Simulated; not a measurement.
# S3CdAl2, r2SCAN: a self-consistent calculation at fixed positions

Program: an electronic-structure code (development build), plane waves with its own PAW datasets. The cell is a crystal's, with a point defect. It was generated, and needn't be a real material.

## Input

Lengths are in Å, energies in eV and positions fractional. Keys for the starting density, mixing and convergence are left out.

```yaml
crystal:
  lattice:
    - [0.095983, 5.385832, 0.022192]
    - [5.586666, 0.095983, -0.043577]
    - [2.881737, 2.720327, -5.166443]
  atoms:
    - { symbol: S, position: [0.619461, 0.086525, 0.256993] }
    - { symbol: S, position: [0.896958, 0.845026, 0.75513] }
    - { symbol: S, position: [0.12549, 0.617895, 0.258621] }
    - { symbol: Cd, position: [0.501212, 0.507084, 0.989415] }
    - { symbol: Al, position: [0.74832, 0.268635, 0.519573] }
    - { symbol: Al, position: [0.98849, 0.984331, 0.026241] }
kpoints:
  mp_grid: { grid: [4, 4, 4], shift: [0.5, 0.5, 0.0] }
magnetization:
  spin_polarized: false
scf:
  occupations: { method: gaussian, width: 0.023 }
  lower_state_search: "off"
hamiltonian:
  pseudopotentials: { kind: paw }
  xc: r2scan
basis:
  ecutwfc: 500
```

## Result

- Free energy: -12069.2666 eV per cell, -2011.5444 eV per atom (its zero depends on the PAW datasets)
- Energy extrapolated to zero smearing: -12069.2666 eV per cell
- Valence electrons: 44
- k-points at the start of the run: 32
- Spin: not polarised

Electrons near each atom are the smooth valence density's integral over a sphere (radii in Å: S 1.32, Cd 1.40, Al 1.40). The spheres may overlap, only waves up to 11 Å⁻¹ are summed, and the values aren't ionic charges.

| Atom | Electrons |
|---|---|
| S 1 | 5.40 |
| S 2 | 5.41 |
| S 3 | 5.53 |
| Cd 4 | 18.91 |
| Al 5 | 1.85 |
| Al 6 | 2.16 |

Long-wave Fourier components of the smooth valence density, as its integral over the cell times exp(-iG·r), in electrons:

| h k l | d, Å | Re | Im |
|---|---|---|---|
| 0 0 1 | 5.155 | 16.7 | -3.40 |
| 0 1 1 | 4.943 | -17.9 | 2.95 |
| 0 1 0 | 4.878 | -12.5 | 3.84 |
| 1 0 0 | 4.789 | -12.0 | 4.15 |
| 1 0 1 | 4.755 | -18.0 | 1.24 |
| 1 1 1 | 3.945 | 19.1 | 1.22 |
| 1 -1 0 | 3.809 | 11.5 | 0.14 |
| 1 1 2 | 3.140 | 15.1 | -7.84 |
| 1 1 0 | 3.126 | 13.7 | 7.97 |
| 1 -1 -1 | 3.089 | 13.2 | -8.52 |
| 1 -1 1 | 3.039 | 16.3 | 9.29 |
| 0 1 2 | 2.948 | -15.0 | -3.88 |
| 1 0 -1 | 2.908 | -11.2 | -0.91 |
| 0 1 -1 | 2.906 | -11.1 | 0.77 |

This state isn't known to be the ground state.
